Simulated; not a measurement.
# LuAl8Fe4, PBE: a self-consistent calculation at fixed positions

Program: an electronic-structure code (development build), plane waves with its own PAW datasets. The cell is a slab in vacuum. It was generated, and needn't be a real material.

## Input

Lengths are in Å, energies in eV and positions fractional. Keys for the starting density, mixing and convergence are left out.

```yaml
crystal:
  lattice:
    - [4.710712, 0.0, 0.0]
    - [2.687615, 6.344789, 0.0]
    - [0.0, 0.0, 16.398635]
  atoms:
    - { symbol: Lu, position: [0.923687, 0.99267, 0.047435] }
    - { symbol: Al, position: [0.136651, 0.7589, 0.327726] }
    - { symbol: Al, position: [0.849765, 0.201299, 0.329702] }
    - { symbol: Al, position: [0.349351, 0.211574, 0.118706] }
    - { symbol: Al, position: [0.571696, 0.772551, 0.114144] }
    - { symbol: Al, position: [0.810044, 0.341593, 0.164633] }
    - { symbol: Al, position: [0.131286, 0.65354, 0.149494] }
    - { symbol: Al, position: [0.697625, 0.637152, 0.29576] }
    - { symbol: Al, position: [0.296547, 0.340111, 0.285555] }
    - { symbol: Fe, position: [0.271036, 0.996747, 0.225016] }
    - { symbol: Fe, position: [0.468826, 0.531636, 0.049902] }
    - { symbol: Fe, position: [0.783032, 0.985044, 0.224679] }
    - { symbol: Fe, position: [0.979283, 0.46275, 0.053152] }
kpoints:
  mp_grid: { grid: [4, 3, 1], shift: [0.5, 0.5, 0.0] }
magnetization:
  spin_polarized: false
scf:
  occupations: { method: fermi_dirac }
  lower_state_search: "off"
hamiltonian:
  pseudopotentials: { kind: paw }
  xc: pbe
basis:
  ecutwfc: 420
```

## Result

- Free energy: -36949.2183 eV per cell, -2842.2476 eV per atom (its zero depends on the PAW datasets)
- Energy extrapolated to zero smearing: -36948.9903 eV per cell
- Valence electrons: 113
- k-points at the start of the run: 6
- Spin: not polarised

Electrons near each atom are the smooth valence density's integral over a sphere (radii in Å: Lu 1.40, Al 1.40, Fe 1.40). The spheres may overlap, only waves up to 11 Å⁻¹ are summed, and the values aren't ionic charges.

| Atom | Electrons |
|---|---|
| Lu 1 | 22.89 |
| Al 2 | 2.18 |
| Al 3 | 2.17 |
| Al 4 | 2.65 |
| Al 5 | 2.69 |
| Al 6 | 2.49 |
| Al 7 | 2.66 |
| Al 8 | 2.10 |
| Al 9 | 2.13 |
| Fe 10 | 16.03 |
| Fe 11 | 16.02 |
| Fe 12 | 16.05 |
| Fe 13 | 16.09 |

Long-wave Fourier components of the smooth valence density, as its integral over the cell times exp(-iG·r), in electrons:

| h k l | d, Å | Re | Im |
|---|---|---|---|
| 0 0 1 | 16.399 | 61.6 | -67.6 |
| 0 0 2 | 8.199 | 6.41 | -44.0 |
| 0 1 0 | 6.345 | 19.7 | 2.15 |
| 0 1 1 | 5.917 | -0.23 | -22.4 |
| 0 1 -1 | 5.917 | -3.22 | 24.2 |
| 0 0 3 | 5.466 | 17.0 | -16.0 |
| 0 1 2 | 5.018 | -28.3 | -4.15 |
| 0 1 -2 | 5.018 | -29.6 | 3.11 |
| 1 1 0 | 4.488 | 18.3 | 5.13 |
| 1 0 0 | 4.338 | 19.3 | 8.01 |
| 1 1 1 | 4.329 | 17.4 | -0.59 |
| 1 1 -1 | 4.329 | 14.6 | 10.1 |
| 1 0 1 | 4.193 | 18.3 | 0.46 |
| 1 0 -1 | 4.193 | 13.7 | 14.6 |

This state isn't known to be the ground state.
